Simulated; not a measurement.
# Hg2Pb4, PBE: a self-consistent calculation at fixed positions

Program: an electronic-structure code (development build), plane waves with its own PAW datasets. The cell is a known structure type with other elements put in, then strained and with its atoms displaced. It was generated, and needn't be a real material.

## Input

Lengths are in Å, energies in eV and positions fractional. Keys for the starting density, mixing and convergence are left out.

```yaml
crystal:
  lattice:
    - [-0.028528, 6.089022, 0.06716]
    - [7.548247, -3.079695, -0.019018]
    - [3.248609, -0.091792, -6.931252]
  atoms:
    - { symbol: Hg, position: [0.798235, 0.613426, 0.650615] }
    - { symbol: Hg, position: [0.175273, 0.381066, 0.366747] }
    - { symbol: Pb, position: [0.225029, 0.249991, 0.928105] }
    - { symbol: Pb, position: [0.84596, 0.734666, 0.094925] }
    - { symbol: Pb, position: [0.542292, 0.017021, 0.760629] }
    - { symbol: Pb, position: [0.463927, 0.984927, 0.293367] }
kpoints:
  mp_grid: { grid: [3, 3, 3], shift: [0.0, 0.5, 0.5] }
magnetization:
  spin_polarized: false
scf:
  occupations: { method: fermi_dirac }
  lower_state_search: "off"
hamiltonian:
  pseudopotentials: { kind: paw }
  xc: pbe
basis:
  ecutwfc: 420
```

## Result

- Free energy: -75249.2951 eV per cell, -12541.5492 eV per atom (its zero depends on the PAW datasets)
- Energy extrapolated to zero smearing: -75249.2053 eV per cell
- Valence electrons: 96
- k-points at the start of the run: 14
- Spin: not polarised

Electrons near each atom are the smooth valence density's integral over a sphere (radii in Å: Hg 1.40, Pb 1.40). The spheres may overlap, only waves up to 11 Å⁻¹ are summed, and the values aren't ionic charges.

| Atom | Electrons |
|---|---|
| Hg 1 | 18.44 |
| Hg 2 | 18.44 |
| Pb 3 | 11.83 |
| Pb 4 | 11.81 |
| Pb 5 | 11.81 |
| Pb 6 | 11.81 |

Long-wave Fourier components of the smooth valence density, as its integral over the cell times exp(-iG·r), in electrons:

| h k l | d, Å | Re | Im |
|---|---|---|---|
| 0 0 1 | 6.936 | -4.20 | 0.16 |
| 0 1 0 | 6.828 | -4.03 | -0.69 |
| 0 1 1 | 6.403 | 9.07 | -0.20 |
| 1 0 0 | 5.562 | -0.75 | -0.38 |
| 1 -1 0 | 5.558 | 9.14 | -4.44 |
| 1 -1 -1 | 4.812 | -5.09 | -7.11 |
| 1 0 1 | 4.702 | -18.5 | -5.14 |
| 0 1 -1 | 4.080 | 16.1 | 0.26 |
| 1 0 -1 | 4.049 | 18.4 | 3.42 |
| 1 -1 1 | 3.980 | 25.2 | -3.37 |
| 1 -2 -1 | 3.827 | 30.7 | 3.01 |
| 0 1 2 | 3.810 | 22.1 | 2.45 |
| 1 1 1 | 3.773 | 10.7 | 4.95 |
| 0 2 1 | 3.756 | 5.97 | -1.15 |

This state isn't known to be the ground state.
